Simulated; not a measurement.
# SeH2Sm2Bi2, LDA: a self-consistent calculation at fixed positions

Program: an electronic-structure code (development build), plane waves with its own PAW datasets. The cell is a stack of two films. It was generated, and needn't be a real material.

## Input

Lengths are in Å, energies in eV and positions fractional. Keys for the starting density, mixing and convergence are left out.

```yaml
crystal:
  lattice:
    - [4.488199, 0.104731, 0.016245]
    - [-0.104731, -4.432251, -0.070234]
    - [0.037509, 0.162169, 10.479606]
  atoms:
    - { symbol: Se, position: [0.089683, 0.224857, 0.045049] }
    - { symbol: H, position: [0.551188, 0.196109, 0.225009] }
    - { symbol: H, position: [0.983146, 0.744677, 0.26694] }
    - { symbol: Sm, position: [0.908577, 0.370951, 0.417277] }
    - { symbol: Sm, position: [0.420069, 0.90438, 0.804312] }
    - { symbol: Bi, position: [0.421822, 0.912642, 0.404422] }
    - { symbol: Bi, position: [0.903562, 0.409029, 0.775432] }
kpoints:
  mp_grid: { grid: [4, 4, 2], shift: [0.0, 0.5, 0.0] }
magnetization:
  spin_polarized: false
scf:
  occupations: { method: fermi_dirac }
  lower_state_search: "off"
hamiltonian:
  pseudopotentials: { kind: paw }
  xc: lda
basis:
  ecutwfc: 420
```

## Result

- Free energy: -45674.3245 eV per cell, -6524.9035 eV per atom (its zero depends on the PAW datasets)
- Energy extrapolated to zero smearing: -45673.4838 eV per cell
- Valence electrons: 80
- k-points at the start of the run: 16
- Spin: not polarised

Electrons near each atom are the smooth valence density's integral over a sphere (radii in Å: Se 1.40, H 0.66, Sm 1.40, Bi 1.40). The spheres may overlap, only waves up to 11 Å⁻¹ are summed, and the values aren't ionic charges.

| Atom | Electrons |
|---|---|
| Se 1 | 14.66 |
| H 2 | 0.47 |
| H 3 | 0.51 |
| Sm 4 | 13.70 |
| Sm 5 | 13.64 |
| Bi 6 | 12.94 |
| Bi 7 | 12.97 |

Long-wave Fourier components of the smooth valence density, as its integral over the cell times exp(-iG·r), in electrons:

| h k l | d, Å | Re | Im |
|---|---|---|---|
| 0 0 1 | 10.476 | -2.42 | 6.35 |
| 0 0 2 | 5.238 | -0.29 | 25.9 |
| 1 0 0 | 4.484 | 10.2 | -4.87 |
| 0 1 0 | 4.427 | 3.95 | -15.0 |
| 1 0 1 | 4.132 | 5.72 | -11.7 |
| 0 1 -1 | 4.124 | 7.51 | -6.63 |
| 1 0 -1 | 4.114 | 10.0 | -5.42 |
| 0 1 1 | 4.033 | -1.68 | -10.6 |
| 0 0 3 | 3.492 | -2.93 | -40.1 |
| 0 1 -2 | 3.434 | 8.61 | -14.5 |
| 1 0 2 | 3.417 | 6.59 | -14.1 |
| 1 0 -2 | 3.396 | 11.7 | 2.57 |
| 0 1 2 | 3.330 | -4.88 | -8.36 |
| 1 -1 0 | 3.227 | -27.9 | 10.4 |

This state isn't known to be the ground state.
